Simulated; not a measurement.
# S8Li6Co, a composed functional: a self-consistent calculation at fixed positions

Program: an electronic-structure code (development build), plane waves with its own PAW datasets. The cell is a slab in vacuum. It was generated, and needn't be a real material.

## Input

Lengths are in Å, energies in eV and positions fractional. Keys for the starting density, mixing and convergence are left out.

```yaml
crystal:
  lattice:
    - [6.883724, 0.0, 0.0]
    - [3.32787, 6.04252, 0.0]
    - [0.0, 0.0, 13.020004]
  atoms:
    - { symbol: S, position: [0.380867, 0.863577, 0.15593] }
    - { symbol: S, position: [0.594334, 0.519957, 0.399086] }
    - { symbol: S, position: [0.039592, 0.545046, 0.367794] }
    - { symbol: S, position: [0.86798, 0.860592, 0.161628] }
    - { symbol: S, position: [0.858653, 0.397676, 0.165858] }
    - { symbol: S, position: [0.521702, 0.038913, 0.372406] }
    - { symbol: S, position: [0.404297, 0.354959, 0.168728] }
    - { symbol: S, position: [0.059043, 0.007819, 0.386294] }
    - { symbol: Li, position: [0.020328, 0.567292, 0.05776] }
    - { symbol: Li, position: [0.537703, 0.555848, 0.049861] }
    - { symbol: Li, position: [0.752845, 0.18399, 0.25967] }
    - { symbol: Li, position: [0.227385, 0.160058, 0.269264] }
    - { symbol: Li, position: [0.23683, 0.662063, 0.288686] }
    - { symbol: Li, position: [0.511583, 0.048768, 0.050662] }
    - { symbol: Co, position: [0.036447, 0.989454, 0.054969] }
kpoints:
  mp_grid: { grid: [3, 3, 1], shift: [0.0, 0.0, 0.0] }
magnetization:
  spin_polarized: true
scf:
  occupations: { method: fermi_dirac }
hamiltonian:
  pseudopotentials: { kind: paw }
  xc: { exchange: { rpw86: 0.29, rpbe: 0.71 }, correlation: lda }
basis:
  ecutwfc: 420
```

## Result

- Free energy: -13821.0997 eV per cell, -921.4066 eV per atom (its zero depends on the PAW datasets)
- Energy extrapolated to zero smearing: -13820.8606 eV per cell
- Valence electrons: 83
- k-points at the start of the run: 5
- Spin: collinear
- Total spin moment of the cell: about 6.4 μB

Electrons near each atom are the smooth valence density's integral over a sphere (radii in Å: S 1.32, Li 1.40, Co 1.39). The spheres may overlap, only waves up to 11 Å⁻¹ are summed, and the values aren't ionic charges. The spin moments are the program's own, from other spheres that don't overlap.

| Atom | Electrons | Spin moment, μB |
|---|---|---|
| S 1 | 5.27 | 0.09 |
| S 2 | 4.85 | 0.76 |
| S 3 | 4.94 | 0.54 |
| S 4 | 5.30 | 0.15 |
| S 5 | 5.18 | 0.11 |
| S 6 | 4.92 | 0.51 |
| S 7 | 5.26 | 0.15 |
| S 8 | 5.00 | 0.37 |
| Li 9 | 2.78 | 0.01 |
| Li 10 | 2.73 | 0.01 |
| Li 11 | 3.07 | 0.01 |
| Li 12 | 3.12 | 0.01 |
| Li 13 | 3.08 | 0.01 |
| Li 14 | 2.71 | 0.01 |
| Co 15 | 16.12 | 1.94 |

Long-wave Fourier components of the smooth valence density, as its integral over the cell times exp(-iG·r), in electrons:

| h k l | d, Å | Re | Im |
|---|---|---|---|
| 0 0 1 | 13.020 | 17.3 | -52.4 |
| 0 0 2 | 6.510 | 3.02 | -11.5 |
| 0 1 0 | 6.043 | 13.9 | 1.04 |
| 1 0 0 | 6.030 | 12.5 | -3.88 |
| 1 1 0 | 5.933 | 14.5 | -1.83 |
| 0 1 1 | 5.481 | 11.5 | -2.89 |
| 0 1 -1 | 5.481 | 13.3 | 7.11 |
| 1 0 1 | 5.471 | 8.69 | -6.53 |
| 1 0 -1 | 5.471 | 13.2 | 2.45 |
| 1 1 1 | 5.399 | 11.4 | -5.91 |
| 1 1 -1 | 5.399 | 10.9 | 4.15 |
| 0 1 2 | 4.429 | 10.5 | -3.37 |
| 0 1 -2 | 4.429 | 7.67 | 11.7 |
| 1 0 2 | 4.424 | 8.44 | -6.47 |

This state isn't known to be the ground state.
